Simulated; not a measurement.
# SrCd2Sb2, PBE: a self-consistent calculation at fixed positions

Program: an electronic-structure code (development build), plane waves with its own PAW datasets. The cell is strained, with displaced atoms. It was generated, and needn't be a real material.

## Input

Lengths are in Å, energies in eV and positions fractional. Keys for the starting density, mixing and convergence are left out.

```yaml
crystal:
  lattice:
    - [2.404905, 4.029989, -0.00057]
    - [-2.28292, 3.959561, 0.009063]
    - [-0.016002, 0.008145, 7.869585]
  atoms:
    - { symbol: Sr, position: [0.009843, 0.939486, 0.041411] }
    - { symbol: Cd, position: [0.264292, 0.350796, 0.64128] }
    - { symbol: Cd, position: [0.67257, 0.687286, 0.370367] }
    - { symbol: Sb, position: [0.318223, 0.389484, 0.281169] }
    - { symbol: Sb, position: [0.672272, 0.586588, 0.798311] }
kpoints:
  mp_grid: { grid: [5, 5, 3], shift: [0.0, 0.5, 0.5] }
magnetization:
  spin_polarized: false
scf:
  occupations: { method: fermi_dirac, width: 0.0268 }
  lower_state_search: "off"
hamiltonian:
  pseudopotentials: { kind: paw }
  xc: pbe
basis:
  ecutwfc: 420
```

## Result

- Free energy: -33023.8412 eV per cell, -6604.7682 eV per atom (its zero depends on the PAW datasets)
- Energy extrapolated to zero smearing: -33023.8412 eV per cell
- Valence electrons: 80
- k-points at the start of the run: 38
- Spin: not polarised

Electrons near each atom are the smooth valence density's integral over a sphere (radii in Å: Sr 1.40, Cd 1.40, Sb 1.40). The spheres may overlap, only waves up to 11 Å⁻¹ are summed, and the values aren't ionic charges.

| Atom | Electrons |
|---|---|
| Sr 1 | 8.09 |
| Cd 2 | 18.72 |
| Cd 3 | 18.78 |
| Sb 4 | 13.32 |
| Sb 5 | 13.20 |

Long-wave Fourier components of the smooth valence density, as its integral over the cell times exp(-iG·r), in electrons:

| h k l | d, Å | Re | Im |
|---|---|---|---|
| 0 0 1 | 7.870 | -14.8 | -1.58 |
| 1 0 0 | 4.096 | -12.5 | -2.44 |
| 1 1 0 | 3.993 | -19.5 | -0.17 |
| 0 1 0 | 3.989 | -27.4 | 2.78 |
| 0 0 2 | 3.935 | -17.7 | 7.58 |
| 1 0 -1 | 3.637 | 7.17 | 2.34 |
| 1 0 1 | 3.630 | 13.7 | 6.76 |
| 0 1 1 | 3.565 | 21.8 | -1.62 |
| 1 1 1 | 3.564 | 22.7 | -2.64 |
| 1 1 -1 | 3.558 | 15.1 | -0.61 |
| 0 1 -1 | 3.552 | 4.80 | 7.52 |
| 1 0 -2 | 2.841 | 36.4 | 13.4 |
| 1 0 2 | 2.834 | -14.7 | -7.94 |
| 0 1 2 | 2.808 | -4.45 | -1.83 |

This state isn't known to be the ground state.
